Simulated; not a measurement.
# Ga8P4, PBE: a self-consistent calculation at fixed positions

Program: an electronic-structure code (development build), plane waves with its own PAW datasets. The cell is a known structure type with other elements put in, at an estimated volume. It was generated, and needn't be a real material.

## Input

Lengths are in Å, energies in eV and positions fractional. Keys for the starting density, mixing and convergence are left out.

```yaml
crystal:
  lattice:
    - [7.361375, 0.0, 0.0]
    - [0.0, 6.287888, 0.0]
    - [0.0, 0.0, 3.903592]
  atoms:
    - { symbol: Ga, position: [0.333, 0.97, 0.25] }
    - { symbol: Ga, position: [0.667, 0.03, 0.75] }
    - { symbol: Ga, position: [0.833, 0.53, 0.75] }
    - { symbol: Ga, position: [0.167, 0.47, 0.25] }
    - { symbol: P, position: [0.9, 0.25, 0.25] }
    - { symbol: P, position: [0.1, 0.75, 0.75] }
    - { symbol: P, position: [0.4, 0.25, 0.75] }
    - { symbol: P, position: [0.6, 0.75, 0.25] }
    - { symbol: Ga, position: [0.93, 0.862, 0.25] }
    - { symbol: Ga, position: [0.07, 0.138, 0.75] }
    - { symbol: Ga, position: [0.43, 0.638, 0.75] }
    - { symbol: Ga, position: [0.57, 0.362, 0.25] }
kpoints:
  mp_grid: { grid: [3, 3, 5], shift: [0.5, 0.5, 0.0] }
magnetization:
  spin_polarized: false
scf:
  occupations: { method: fermi_dirac }
  lower_state_search: "off"
hamiltonian:
  pseudopotentials: { kind: paw }
  xc: pbe
basis:
  ecutwfc: 420
```

## Result

- Free energy: -33283.0573 eV per cell, -2773.5881 eV per atom (its zero depends on the PAW datasets)
- Energy extrapolated to zero smearing: -33283.0017 eV per cell
- Valence electrons: 124
- k-points at the start of the run: 12
- Spin: not polarised

Electrons near each atom are the smooth valence density's integral over a sphere (radii in Å: Ga 1.40, P 1.39). The spheres may overlap, only waves up to 11 Å⁻¹ are summed, and the values aren't ionic charges.

| Atom | Electrons |
|---|---|
| Ga 1 | 12.07 |
| Ga 2 | 12.07 |
| Ga 3 | 12.07 |
| Ga 4 | 12.07 |
| P 5 | 4.80 |
| P 6 | 4.80 |
| P 7 | 4.80 |
| P 8 | 4.80 |
| Ga 9 | 12.30 |
| Ga 10 | 12.30 |
| Ga 11 | 12.30 |
| Ga 12 | 12.30 |

Long-wave Fourier components of the smooth valence density, as its integral over the cell times exp(-iG·r), in electrons:

| h k l | d, Å | Re | Im |
|---|---|---|---|
| 1 1 0 | 4.781 | 4.25 | 0.00 |
| 1 -1 0 | 4.781 | 4.25 | 0.00 |
| 2 0 0 | 3.681 | 8.46 | 0.00 |
| 1 0 1 | 3.449 | -11.8 | 0.00 |
| 1 0 -1 | 3.449 | 11.8 | 0.00 |
| 2 1 0 | 3.176 | -20.5 | 0.00 |
| 2 -1 0 | 3.176 | 20.5 | 0.00 |
| 0 2 0 | 3.144 | 20.7 | 0.00 |
| 1 1 1 | 3.024 | 15.9 | 0.00 |
| 1 1 -1 | 3.024 | -15.9 | 0.00 |
| 1 -1 1 | 3.024 | -15.9 | 0.00 |
| 1 -1 -1 | 3.024 | 15.9 | 0.00 |
| 1 2 0 | 2.891 | -3.63 | 0.00 |
| 1 -2 0 | 2.891 | 3.63 | 0.00 |

This state isn't known to be the ground state.
